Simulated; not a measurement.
# Pt2Sn4O, a composed functional: a self-consistent calculation at fixed positions

Program: an electronic-structure code (development build), plane waves with its own PAW datasets. The cell is a crystal's, with a point defect. It was generated, and needn't be a real material.

## Input

Lengths are in Å, energies in eV and positions fractional. Keys for the starting density, mixing and convergence are left out.

```yaml
crystal:
  lattice:
    - [-3.283814, -0.041778, 3.288374]
    - [3.278144, 0.004266, 3.282705]
    - [0.046044, 6.527087, -0.037512]
  atoms:
    - { symbol: Pt, position: [0.989759, 0.990836, 0.968814] }
    - { symbol: Pt, position: [0.483431, 0.48742, 0.50619] }
    - { symbol: Sn, position: [0.013183, 0.508205, 0.231573] }
    - { symbol: Sn, position: [0.548024, 0.986714, 0.745212] }
    - { symbol: Sn, position: [0.976781, 0.484073, 0.774928] }
    - { symbol: Sn, position: [0.469197, 0.045209, 0.227546] }
    - { symbol: O, position: [0.447195, 0.523281, 0.998787] }
kpoints:
  mp_grid: { grid: [4, 4, 3], shift: [0.0, 0.5, 0.5] }
magnetization:
  spin_polarized: false
scf:
  occupations: { method: fermi_dirac, width: 0.0538 }
  lower_state_search: "off"
hamiltonian:
  pseudopotentials: { kind: paw }
  xc:
    exchange: { pbe: { weight: 1.0, kappa: 0.514, mu: 0.2486 } }
    correlation: { pbe: { weight: 1.0, beta: 0.0579 } }
basis:
  ecutwfc: 420
```

## Result

- Free energy: -49844.3687 eV per cell, -7120.6241 eV per atom (its zero depends on the PAW datasets)
- Energy extrapolated to zero smearing: -49844.3524 eV per cell
- Valence electrons: 98
- k-points at the start of the run: 24
- Spin: not polarised

Electrons near each atom are the smooth valence density's integral over a sphere (radii in Å: Pt 1.40, Sn 1.40, O 0.95). The spheres may overlap, only waves up to 11 Å⁻¹ are summed, and the values aren't ionic charges.

| Atom | Electrons |
|---|---|
| Pt 1 | 17.21 |
| Pt 2 | 17.00 |
| Sn 3 | 12.20 |
| Sn 4 | 12.31 |
| Sn 5 | 12.30 |
| Sn 6 | 12.18 |
| O 7 | 5.46 |

Long-wave Fourier components of the smooth valence density, as its integral over the cell times exp(-iG·r), in electrons:

| h k l | d, Å | Re | Im |
|---|---|---|---|
| 0 0 1 | 6.526 | 10.0 | 3.85 |
| 1 0 0 | 4.647 | -4.54 | -0.52 |
| 0 1 0 | 4.639 | -5.75 | -2.17 |
| 1 0 -1 | 3.818 | 29.5 | -1.69 |
| 0 1 1 | 3.784 | 17.0 | 4.54 |
| 0 1 -1 | 3.778 | 21.2 | -0.52 |
| 1 0 1 | 3.753 | 15.4 | 2.39 |
| 1 1 0 | 3.285 | -6.44 | 6.17 |
| 1 -1 0 | 3.281 | -5.54 | 1.69 |
| 0 0 2 | 3.263 | -6.57 | 1.37 |
| 1 1 -1 | 2.948 | -0.32 | -2.80 |
| 1 -1 -1 | 2.948 | 6.93 | -0.95 |
| 1 1 1 | 2.921 | 2.92 | 2.82 |
| 1 -1 1 | 2.915 | -5.13 | 3.45 |

This state isn't known to be the ground state.
